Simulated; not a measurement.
# MnBi2Te4Pt2In4, r2SCAN: a self-consistent calculation at fixed positions

Program: an electronic-structure code (development build), plane waves with its own PAW datasets. The cell is a stack of two films. It was generated, and needn't be a real material.

## Input

Lengths are in Å, energies in eV and positions fractional. Keys for the starting density, mixing and convergence are left out.

```yaml
crystal:
  lattice:
    - [4.403345, -0.005877, 0.008426]
    - [2.196581, 3.80854, 0.000504]
    - [0.040776, -0.020728, 21.388814]
  atoms:
    - { symbol: Mn, position: [0.415755, 0.505587, 0.581093] }
    - { symbol: Bi, position: [0.091811, 0.149158, 0.129785] }
    - { symbol: Bi, position: [0.09476, 0.130141, 0.411342] }
    - { symbol: Te, position: [0.763124, 0.810549, 0.207845] }
    - { symbol: Te, position: [0.417739, 0.492757, 0.335489] }
    - { symbol: Te, position: [0.757548, 0.814934, 0.503346] }
    - { symbol: Te, position: [0.429371, 0.516292, 0.035701] }
    - { symbol: Pt, position: [0.654127, 0.61733, 0.714345] }
    - { symbol: Pt, position: [0.995358, 0.94646, 0.898655] }
    - { symbol: In, position: [0.985021, 0.966427, 0.758394] }
    - { symbol: In, position: [0.334181, 0.292868, 0.9411] }
    - { symbol: In, position: [0.270551, 0.302511, 0.67485] }
    - { symbol: In, position: [0.673667, 0.599179, 0.850601] }
kpoints:
  mp_grid: { grid: [5, 5, 1], shift: [0.5, 0.5, 0.0] }
magnetization:
  spin_polarized: false
scf:
  occupations: { method: fermi_dirac }
  lower_state_search: "off"
hamiltonian:
  pseudopotentials: { kind: paw }
  xc: r2scan
basis:
  ecutwfc: 500
```

## Result

- Free energy: -104224.7825 eV per cell, -8017.2910 eV per atom (its zero depends on the PAW datasets)
- Energy extrapolated to zero smearing: -104224.6513 eV per cell
- Valence electrons: 197
- k-points at the start of the run: 13
- Spin: not polarised

Electrons near each atom are the smooth valence density's integral over a sphere (radii in Å: Mn 1.40, Bi 1.40, Te 1.40, Pt 1.40, In 1.40). The spheres may overlap, only waves up to 11 Å⁻¹ are summed, and the values aren't ionic charges.

| Atom | Electrons |
|---|---|
| Mn 1 | 14.01 |
| Bi 2 | 12.69 |
| Bi 3 | 12.70 |
| Te 4 | 14.07 |
| Te 5 | 14.08 |
| Te 6 | 14.08 |
| Te 7 | 14.28 |
| Pt 8 | 17.18 |
| Pt 9 | 17.14 |
| In 10 | 11.54 |
| In 11 | 11.76 |
| In 12 | 11.73 |
| In 13 | 11.51 |

Long-wave Fourier components of the smooth valence density, as its integral over the cell times exp(-iG·r), in electrons:

| h k l | d, Å | Re | Im |
|---|---|---|---|
| 0 0 1 | 21.389 | 5.01 | 23.9 |
| 0 0 2 | 10.694 | -3.10 | 5.06 |
| 0 0 3 | 7.130 | 0.27 | -2.50 |
| 0 0 4 | 5.347 | -7.98 | 20.9 |
| 0 0 5 | 4.278 | -20.2 | 17.3 |
| 1 0 0 | 3.817 | -7.60 | -1.29 |
| 0 1 0 | 3.812 | -14.3 | 9.88 |
| 1 1 0 | 3.808 | 15.7 | 2.04 |
| 1 0 1 | 3.761 | 2.52 | -6.25 |
| 1 0 -1 | 3.755 | 15.2 | -2.53 |
| 0 1 -1 | 3.754 | 13.8 | 2.57 |
| 0 1 1 | 3.751 | 0.92 | -13.1 |
| 1 1 1 | 3.751 | 14.9 | 5.60 |
| 1 1 -1 | 3.748 | 6.38 | -7.08 |

This state isn't known to be the ground state.
